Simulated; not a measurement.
# Rh4Tb2, PBE: a self-consistent calculation at fixed positions

Program: an electronic-structure code (development build), plane waves with its own PAW datasets. The cell is strained, with displaced atoms. It was generated, and needn't be a real material.

## Input

Lengths are in Å, energies in eV and positions fractional. Keys for the starting density, mixing and convergence are left out.

```yaml
crystal:
  lattice:
    - [0.031918, 3.600492, 3.649688]
    - [3.726085, -0.028674, 3.71028]
    - [3.641249, 3.576248, 0.056162]
  atoms:
    - { symbol: Rh, position: [0.607825, 0.643485, 0.60247] }
    - { symbol: Rh, position: [0.096529, 0.616936, 0.609518] }
    - { symbol: Rh, position: [0.644407, 0.623294, 0.113611] }
    - { symbol: Rh, position: [0.612462, 0.149662, 0.642167] }
    - { symbol: Tb, position: [0.97877, 0.03009, 0.005713] }
    - { symbol: Tb, position: [0.2681, 0.253949, 0.256293] }
kpoints:
  mp_grid: { grid: [4, 4, 4], shift: [0.5, 0.0, 0.5] }
magnetization:
  spin_polarized: false
scf:
  occupations: { method: fermi_dirac }
  lower_state_search: "off"
hamiltonian:
  pseudopotentials: { kind: paw }
  xc: pbe
basis:
  ecutwfc: 420
```

## Result

- Free energy: -45491.8791 eV per cell, -7581.9798 eV per atom (its zero depends on the PAW datasets)
- Energy extrapolated to zero smearing: -45491.1089 eV per cell
- Valence electrons: 106
- k-points at the start of the run: 32
- Spin: not polarised

Electrons near each atom are the smooth valence density's integral over a sphere (radii in Å: Rh 1.40, Tb 1.40). The spheres may overlap, only waves up to 11 Å⁻¹ are summed, and the values aren't ionic charges.

| Atom | Electrons |
|---|---|
| Rh 1 | 16.66 |
| Rh 2 | 16.65 |
| Rh 3 | 16.66 |
| Rh 4 | 16.61 |
| Tb 5 | 17.14 |
| Tb 6 | 17.14 |

Long-wave Fourier components of the smooth valence density, as its integral over the cell times exp(-iG·r), in electrons:

| h k l | d, Å | Re | Im |
|---|---|---|---|
| 0 1 0 | 4.270 | -6.04 | 0.80 |
| 1 1 1 | 4.225 | -1.65 | -5.07 |
| 1 0 0 | 4.178 | -5.11 | 7.47 |
| 0 0 1 | 4.140 | -5.35 | 3.16 |
| 0 1 1 | 3.666 | 4.03 | -2.45 |
| 1 1 0 | 3.651 | -3.24 | 0.83 |
| 1 0 1 | 3.602 | 0.04 | 3.22 |
| 1 2 1 | 2.629 | 19.9 | 1.23 |
| 1 -1 0 | 2.588 | 19.8 | -0.19 |
| 0 1 -1 | 2.565 | 19.8 | -3.18 |
| 2 1 1 | 2.563 | 21.0 | -11.7 |
| 1 1 2 | 2.551 | 18.9 | -5.14 |
| 1 0 -1 | 2.546 | 19.9 | 3.36 |
| 0 2 1 | 2.235 | 21.5 | 13.5 |

This state isn't known to be the ground state.
